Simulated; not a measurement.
# Y2EuIO4, PBE: a self-consistent calculation at fixed positions

Program: an electronic-structure code (development build), plane waves with its own PAW datasets. The cell is disordered. It was generated, and needn't be a real material.

## Input

Lengths are in Å, energies in eV and positions fractional. Keys for the starting density, mixing and convergence are left out.

```yaml
crystal:
  lattice:
    - [5.128099, 0.293162, -0.361226]
    - [0.575628, 5.571889, 0.833978]
    - [-0.29365, -0.388717, 5.067716]
  atoms:
    - { symbol: "Y", position: [0.735609, 0.223574, 0.006668] }
    - { symbol: "Y", position: [0.66502, 0.714463, 0.321624] }
    - { symbol: Eu, position: [0.116034, 0.721356, 0.886441] }
    - { symbol: I, position: [0.355116, 0.321698, 0.502438] }
    - { symbol: O, position: [0.589193, 0.768685, 0.797382] }
    - { symbol: O, position: [0.265492, 0.188202, 0.10512] }
    - { symbol: O, position: [0.955187, 0.379709, 0.62791] }
    - { symbol: O, position: [0.77033, 0.095461, 0.517532] }
kpoints:
  mp_grid: { grid: [4, 3, 4], shift: [0.5, 0.0, 0.5] }
magnetization:
  spin_polarized: false
scf:
  occupations: { method: fermi_dirac }
  lower_state_search: "off"
hamiltonian:
  pseudopotentials: { kind: paw }
  xc: pbe
basis:
  ecutwfc: 420
```

## Result

- Free energy: -26239.7805 eV per cell, -3279.9726 eV per atom (its zero depends on the PAW datasets)
- Energy extrapolated to zero smearing: -26239.3144 eV per cell
- Valence electrons: 80
- k-points at the start of the run: 24
- Spin: not polarised

Electrons near each atom are the smooth valence density's integral over a sphere (radii in Å: Y 1.40, Eu 1.40, I 1.40, O 0.95). The spheres may overlap, only waves up to 11 Å⁻¹ are summed, and the values aren't ionic charges.

| Atom | Electrons |
|---|---|
| Y 1 | 8.77 |
| Y 2 | 8.84 |
| Eu 3 | 14.72 |
| I 4 | 15.11 |
| O 5 | 5.50 |
| O 6 | 5.52 |
| O 7 | 5.55 |
| O 8 | 5.52 |

Long-wave Fourier components of the smooth valence density, as its integral over the cell times exp(-iG·r), in electrons:

| h k l | d, Å | Re | Im |
|---|---|---|---|
| 0 1 0 | 5.581 | -5.85 | -5.81 |
| 1 0 0 | 5.041 | -2.51 | -0.47 |
| 0 0 1 | 5.028 | -2.44 | 7.95 |
| 1 1 0 | 4.073 | -5.04 | 12.2 |
| 0 1 1 | 3.908 | -1.10 | 10.1 |
| 1 0 -1 | 3.846 | 5.76 | -9.76 |
| 0 1 -1 | 3.584 | 11.7 | 15.7 |
| 1 -1 0 | 3.479 | 2.26 | 1.98 |
| 1 0 1 | 3.329 | 10.7 | 5.62 |
| 1 1 -1 | 3.249 | 14.2 | -7.98 |
| 1 -1 -1 | 3.090 | -13.2 | 4.39 |
| 1 1 1 | 3.087 | 5.77 | 2.53 |
| 0 2 0 | 2.790 | -28.3 | -1.28 |
| 1 -1 1 | 2.676 | -14.3 | -19.3 |

This state isn't known to be the ground state.
